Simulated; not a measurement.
# C2O2NH5, LDA: a self-consistent calculation at fixed positions

Program: an electronic-structure code (development build), plane waves with its own PAW datasets. The system is an isolated atom, molecule or cluster in a periodic box.

## Input

Lengths are in Å, energies in eV and positions fractional. Keys for the starting density, mixing and convergence are left out.

```yaml
crystal:
  lattice:
    - [10.724048, 0.0, 0.0]
    - [0.0, 11.396162, 0.0]
    - [0.0, 0.0, 11.487656]
  atoms:
    - { symbol: C, position: [0.431466304, 0.421232155, 0.422251419] }
    - { symbol: O, position: [0.531811816, 0.514164334, 0.413131631] }
    - { symbol: O, position: [0.370877236, 0.444842745, 0.53153341] }
    - { symbol: "N", position: [0.436073291, 0.487261179, 0.602671183] }
    - { symbol: C, position: [0.540954463, 0.544672741, 0.537953893] }
    - { symbol: H, position: [0.469914326, 0.349003927, 0.399751503] }
    - { symbol: H, position: [0.379341998, 0.448630589, 0.346224283] }
    - { symbol: H, position: [0.398136986, 0.550058346, 0.653775717] }
    - { symbol: H, position: [0.514324774, 0.650996073, 0.543282398] }
    - { symbol: H, position: [0.629122764, 0.536639853, 0.567563183] }
kpoints:
  mp_grid: { grid: [1, 1, 1], shift: [0.0, 0.0, 0.0] }
magnetization:
  spin_polarized: false
scf:
  occupations: { method: gaussian, width: 0.0352 }
  lower_state_search: "off"
hamiltonian:
  pseudopotentials: { kind: paw }
  xc: lda
basis:
  ecutwfc: 420
```

## Result

- Free energy: -2041.4638 eV per cell, -204.1464 eV per atom (its zero depends on the PAW datasets)
- Energy extrapolated to zero smearing: -2041.4638 eV per cell
- Valence electrons: 30
- k-points at the start of the run: 1
- Spin: not polarised

Electrons near each atom are the smooth valence density's integral over a sphere (radii in Å: C 1.06, O 0.95, N 1.02, H 0.66). The spheres may overlap, only waves up to 11 Å⁻¹ are summed, and the values aren't ionic charges.

| Atom | Electrons |
|---|---|
| C 1 | 4.83 |
| O 2 | 5.79 |
| O 3 | 6.36 |
| N 4 | 6.23 |
| C 5 | 4.63 |
| H 6 | 1.06 |
| H 7 | 0.88 |
| H 8 | 0.97 |
| H 9 | 0.72 |
| H 10 | 0.98 |

Long-wave Fourier components of the smooth valence density, as its integral over the cell times exp(-iG·r), in electrons:

| h k l | d, Å | Re | Im |
|---|---|---|---|
| 0 0 1 | 11.488 | -25.5 | 0.21 |
| 0 1 0 | 11.396 | -27.2 | -2.45 |
| 1 0 0 | 10.724 | -25.4 | -6.16 |
| 0 1 1 | 8.091 | 21.9 | 1.64 |
| 0 1 -1 | 8.091 | 24.2 | 2.42 |
| 1 0 1 | 7.839 | 22.6 | 5.36 |
| 1 0 -1 | 7.839 | 20.3 | 4.92 |
| 1 1 0 | 7.810 | 19.9 | 7.12 |
| 1 -1 0 | 7.810 | 26.0 | 3.90 |
| 1 1 1 | 6.459 | -16.8 | -5.70 |
| 1 1 -1 | 6.459 | -16.5 | -6.04 |
| 1 -1 1 | 6.459 | -24.5 | -3.55 |
| 1 -1 -1 | 6.459 | -19.8 | -3.10 |
| 0 0 2 | 5.744 | 14.7 | -0.48 |

This state isn't known to be the ground state.
